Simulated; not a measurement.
# Sb2H2Pt, r2SCAN: a self-consistent calculation at fixed positions

Program: an electronic-structure code (development build), plane waves with its own PAW datasets. The cell is a known structure type with other elements put in, then strained and with its atoms displaced. It was generated, and needn't be a real material.

## Input

Lengths are in Å, energies in eV and positions fractional. Keys for the starting density, mixing and convergence are left out.

```yaml
crystal:
  lattice:
    - [2.218058, 3.96134, 0.099552]
    - [-2.219844, 3.962371, 0.099417]
    - [0.000144, 0.122871, 4.741784]
  atoms:
    - { symbol: Sb, position: [0.366115, 0.315694, 0.480418] }
    - { symbol: Sb, position: [0.702349, 0.622027, 0.529832] }
    - { symbol: H, position: [0.341512, 0.30309, 0.123785] }
    - { symbol: H, position: [0.668274, 0.64339, 0.875481] }
    - { symbol: Pt, position: [0.0, 0.97738, 0.96488] }
kpoints:
  mp_grid: { grid: [5, 5, 4], shift: [0.5, 0.5, 0.5] }
magnetization:
  spin_polarized: false
scf:
  occupations: { method: fermi_dirac, width: 0.1128 }
  lower_state_search: "off"
hamiltonian:
  pseudopotentials: { kind: paw }
  xc: r2scan
basis:
  ecutwfc: 500
```

## Result

- Free energy: -25561.6526 eV per cell, -5112.3305 eV per atom (its zero depends on the PAW datasets)
- Energy extrapolated to zero smearing: -25561.6230 eV per cell
- Valence electrons: 50
- k-points at the start of the run: 50
- Spin: not polarised

Electrons near each atom are the smooth valence density's integral over a sphere (radii in Å: Sb 1.40, H 0.66, Pt 1.40). The spheres may overlap, only waves up to 11 Å⁻¹ are summed, and the values aren't ionic charges.

| Atom | Electrons |
|---|---|
| Sb 1 | 13.41 |
| Sb 2 | 13.45 |
| H 3 | 0.65 |
| H 4 | 0.68 |
| Pt 5 | 16.76 |

Long-wave Fourier components of the smooth valence density, as its integral over the cell times exp(-iG·r), in electrons:

| h k l | d, Å | Re | Im |
|---|---|---|---|
| 0 0 1 | 4.737 | -7.62 | 3.97 |
| 1 1 0 | 3.958 | 3.25 | 1.98 |
| 0 1 0 | 3.872 | 0.56 | -0.60 |
| 1 0 0 | 3.870 | 2.31 | 2.24 |
| 1 1 1 | 3.116 | 21.3 | 3.57 |
| 0 1 1 | 3.035 | 16.8 | 5.00 |
| 1 0 1 | 3.035 | 15.6 | 0.94 |
| 1 1 -1 | 2.964 | 14.6 | -0.98 |
| 0 1 -1 | 2.962 | 23.0 | 1.92 |
| 1 0 -1 | 2.961 | 21.6 | -4.37 |
| 0 0 2 | 2.369 | 21.1 | 2.73 |
| 1 2 0 | 2.268 | 21.7 | 4.86 |
| 2 1 0 | 2.268 | 22.0 | -1.92 |
| 1 -1 0 | 2.219 | 20.6 | -6.53 |

This state isn't known to be the ground state.
